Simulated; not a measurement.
# In4O8Cd2, r2SCAN: a self-consistent calculation at fixed positions

Program: an electronic-structure code (development build), plane waves with its own PAW datasets. The cell matches entry 8104161 of the Crystallography Open Database, at 1.038 times its volume per atom.

## Input

Lengths are in Å, energies in eV and positions fractional. Keys for the starting density, mixing and convergence are left out.

```yaml
crystal:
  lattice:
    - [0.0, 4.640079, 4.640079]
    - [4.640079, 0.0, 4.640079]
    - [4.640079, 4.640079, 0.0]
  atoms:
    - { symbol: In, position: [0.625, 0.625, 0.625] }
    - { symbol: In, position: [0.125, 0.625, 0.625] }
    - { symbol: In, position: [0.625, 0.625, 0.125] }
    - { symbol: In, position: [0.625, 0.125, 0.625] }
    - { symbol: O, position: [0.865, 0.865, 0.865] }
    - { symbol: O, position: [0.845, 0.385, 0.385] }
    - { symbol: O, position: [0.865, 0.865, 0.405] }
    - { symbol: O, position: [0.385, 0.845, 0.385] }
    - { symbol: O, position: [0.405, 0.865, 0.865] }
    - { symbol: O, position: [0.385, 0.385, 0.385] }
    - { symbol: O, position: [0.865, 0.405, 0.865] }
    - { symbol: O, position: [0.385, 0.385, 0.845] }
    - { symbol: Cd, position: [0.0, 0.0, 0.0] }
    - { symbol: Cd, position: [0.25, 0.25, 0.25] }
kpoints:
  mp_grid: { grid: [4, 4, 4], shift: [0.0, 0.0, 0.0] }
magnetization:
  spin_polarized: false
scf:
  occupations: { method: fermi_dirac }
  lower_state_search: "off"
hamiltonian:
  pseudopotentials: { kind: paw }
  xc: r2scan
basis:
  ecutwfc: 500
```

## Result

- Free energy: -43534.9562 eV per cell, -3109.6397 eV per atom (its zero depends on the PAW datasets)
- Energy extrapolated to zero smearing: -43534.9560 eV per cell
- Valence electrons: 140
- k-points at the start of the run: 8
- Spin: not polarised

Electrons near each atom are the smooth valence density's integral over a sphere (radii in Å: In 1.40, O 0.95, Cd 1.40). The spheres may overlap, only waves up to 11 Å⁻¹ are summed, and the values aren't ionic charges.

| Atom | Electrons |
|---|---|
| In 1 | 11.48 |
| In 2 | 11.48 |
| In 3 | 11.48 |
| In 4 | 11.48 |
| O 5 | 5.68 |
| O 6 | 5.68 |
| O 7 | 5.68 |
| O 8 | 5.68 |
| O 9 | 5.68 |
| O 10 | 5.68 |
| O 11 | 5.68 |
| O 12 | 5.68 |
| Cd 13 | 18.78 |
| Cd 14 | 18.78 |

Long-wave Fourier components of the smooth valence density, as its integral over the cell times exp(-iG·r), in electrons:

| h k l | d, Å | Re | Im |
|---|---|---|---|
| 0 0 1 | 5.358 | -0.55 | 0.55 |
| 0 1 0 | 5.358 | -0.55 | 0.55 |
| 1 0 0 | 5.358 | -0.55 | 0.55 |
| 1 1 1 | 5.358 | -0.55 | -0.55 |
| 1 2 1 | 3.281 | 29.0 | 0.00 |
| 2 1 1 | 3.281 | 29.0 | 0.00 |
| 0 1 -1 | 3.281 | 29.0 | 0.00 |
| 1 0 -1 | 3.281 | 29.0 | 0.00 |
| 1 1 2 | 3.281 | 29.0 | 0.00 |
| 1 -1 0 | 3.281 | 29.0 | 0.00 |
| 1 1 -1 | 2.798 | 22.1 | -22.1 |
| 1 2 0 | 2.798 | 22.1 | 22.1 |
| 1 2 2 | 2.798 | 22.1 | -22.1 |
| 2 1 0 | 2.798 | 22.1 | 22.1 |

This state isn't known to be the ground state.
